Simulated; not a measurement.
# F8Se2Ba2, r2SCAN: a self-consistent calculation at fixed positions

Program: an electronic-structure code (development build), plane waves with its own PAW datasets. The cell is a known structure type with other elements put in, at an estimated volume. It was generated, and needn't be a real material.

## Input

Lengths are in Å, energies in eV and positions fractional. Keys for the starting density, mixing and convergence are left out.

```yaml
crystal:
  lattice:
    - [-6.252917, 0.0, 0.0]
    - [0.0, 0.0, 4.498715]
    - [0.0, 7.815212, 2.249358]
  atoms:
    - { symbol: F, position: [0.6793, 0.5282, 0.9436] }
    - { symbol: F, position: [0.1793, 0.4718, 0.0564] }
    - { symbol: Se, position: [0.0, 0.58726, 0.82548] }
    - { symbol: Se, position: [0.5, 0.41274, 0.17452] }
    - { symbol: F, position: [0.9888, 0.0794, 0.8412] }
    - { symbol: F, position: [0.4888, 0.9206, 0.1588] }
    - { symbol: F, position: [0.2729, 0.6664, 0.6672] }
    - { symbol: F, position: [0.7729, 0.3336, 0.3328] }
    - { symbol: F, position: [0.8019, 0.6982, 0.6036] }
    - { symbol: F, position: [0.3019, 0.3018, 0.3964] }
    - { symbol: Ba, position: [0.5395, 0.14784, 0.70432] }
    - { symbol: Ba, position: [0.0395, 0.85216, 0.29568] }
kpoints:
  mp_grid: { grid: [3, 4, 3], shift: [0.0, 0.5, 0.0] }
magnetization:
  spin_polarized: false
scf:
  occupations: { method: fermi_dirac }
  lower_state_search: "off"
hamiltonian:
  pseudopotentials: { kind: paw }
  xc: r2scan
basis:
  ecutwfc: 500
```

## Result

- Free energy: -29366.7567 eV per cell, -2447.2297 eV per atom (its zero depends on the PAW datasets)
- Energy extrapolated to zero smearing: -29366.6442 eV per cell
- Valence electrons: 108
- k-points at the start of the run: 12
- Spin: not polarised

Electrons near each atom are the smooth valence density's integral over a sphere (radii in Å: F 0.96, Se 1.40, Ba 1.40). The spheres may overlap, only waves up to 11 Å⁻¹ are summed, and the values aren't ionic charges.

| Atom | Electrons |
|---|---|
| F 1 | 6.68 |
| F 2 | 6.68 |
| Se 3 | 14.77 |
| Se 4 | 14.77 |
| F 5 | 6.64 |
| F 6 | 6.64 |
| F 7 | 6.70 |
| F 8 | 6.70 |
| F 9 | 6.70 |
| F 10 | 6.70 |
| Ba 11 | 7.26 |
| Ba 12 | 7.26 |

Long-wave Fourier components of the smooth valence density, as its integral over the cell times exp(-iG·r), in electrons:

| h k l | d, Å | Re | Im |
|---|---|---|---|
| 0 0 1 | 7.815 | 11.5 | 0.00 |
| 1 0 1 | 4.883 | -4.05 | 22.2 |
| 1 0 -1 | 4.883 | 4.05 | -22.2 |
| 0 1 0 | 4.323 | -26.8 | 0.00 |
| 0 1 1 | 4.323 | -26.8 | 0.00 |
| 0 0 2 | 3.908 | -21.5 | 0.00 |
| 1 1 0 | 3.556 | -0.23 | 14.7 |
| 1 1 1 | 3.556 | 0.23 | -14.7 |
| 1 -1 0 | 3.556 | 0.23 | -14.7 |
| 1 -1 -1 | 3.556 | -0.23 | 14.7 |
| 0 1 2 | 3.405 | 6.08 | 0.00 |
| 0 1 -1 | 3.405 | 6.08 | 0.00 |
| 1 0 2 | 3.314 | -5.84 | 27.9 |
| 1 0 -2 | 3.314 | 5.84 | -27.9 |

This state isn't known to be the ground state.
